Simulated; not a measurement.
# Y2Si4Pt4, r2SCAN: a self-consistent calculation at fixed positions

Program: an electronic-structure code (development build), plane waves with its own PAW datasets. The cell is strained, with displaced atoms. It was generated, and needn't be a real material.

## Input

Lengths are in Å, energies in eV and positions fractional. Keys for the starting density, mixing and convergence are left out.

```yaml
crystal:
  lattice:
    - [-2.094549, 2.080809, 4.850046]
    - [4.292249, -0.004091, 0.045467]
    - [2.086367, 6.262462, -4.862009]
  atoms:
    - { symbol: "Y", position: [0.982968, 0.003794, 0.989789] }
    - { symbol: "Y", position: [0.499319, 0.014224, 0.508604] }
    - { symbol: Si, position: [0.042048, 0.370237, 0.302433] }
    - { symbol: Si, position: [0.562922, 0.370309, 0.813692] }
    - { symbol: Si, position: [0.449676, 0.625543, 0.192241] }
    - { symbol: Si, position: [0.951548, 0.623981, 0.693799] }
    - { symbol: Pt, position: [0.104345, 0.219588, 0.630403] }
    - { symbol: Pt, position: [0.624221, 0.23627, 0.128521] }
    - { symbol: Pt, position: [0.366672, 0.756475, 0.87758] }
    - { symbol: Pt, position: [0.869277, 0.739024, 0.377781] }
kpoints:
  mp_grid: { grid: [4, 5, 3], shift: [0.5, 0.5, 0.0] }
magnetization:
  spin_polarized: false
scf:
  occupations: { method: fermi_dirac }
  lower_state_search: "off"
hamiltonian:
  pseudopotentials: { kind: paw }
  xc: r2scan
basis:
  ecutwfc: 500
```

## Result

- Free energy: -60433.4191 eV per cell, -6043.3419 eV per atom (its zero depends on the PAW datasets)
- Energy extrapolated to zero smearing: -60433.3465 eV per cell
- Valence electrons: 110
- k-points at the start of the run: 30
- Spin: not polarised

Electrons near each atom are the smooth valence density's integral over a sphere (radii in Å: Y 1.40, Si 1.40, Pt 1.40). The spheres may overlap, only waves up to 11 Å⁻¹ are summed, and the values aren't ionic charges.

| Atom | Electrons |
|---|---|
| Y 1 | 8.79 |
| Y 2 | 8.77 |
| Si 3 | 3.81 |
| Si 4 | 3.72 |
| Si 5 | 3.85 |
| Si 6 | 4.01 |
| Pt 7 | 17.30 |
| Pt 8 | 17.36 |
| Pt 9 | 17.34 |
| Pt 10 | 17.32 |

Long-wave Fourier components of the smooth valence density, as the integral over the cell of the density times exp(-iG·r), in electrons:

| h k l | d, Å | Re | Im |
|---|---|---|---|
| 0 0 1 | 7.678 | 0.38 | 1.22 |
| 1 0 0 | 5.120 | 1.51 | 2.39 |
| 1 0 -1 | 4.875 | -43.2 | -3.82 |
| 0 1 0 | 3.959 | 11.5 | -0.63 |
| 1 -1 -1 | 3.897 | 5.78 | 1.52 |
| 0 0 2 | 3.839 | 7.05 | 0.21 |
| 1 0 1 | 3.831 | 8.24 | 0.83 |
| 0 1 1 | 3.755 | 0.00 | 2.91 |
| 1 -1 0 | 3.733 | -1.57 | -0.82 |
| 1 0 -2 | 3.537 | -1.56 | 0.18 |
| 0 1 -1 | 3.323 | 0.08 | -2.40 |
| 1 -1 -2 | 3.264 | -1.35 | -0.56 |
| 1 -1 1 | 2.994 | -29.1 | 2.98 |
| 0 1 2 | 2.988 | -29.1 | -1.83 |

This state isn't known to be the ground state.
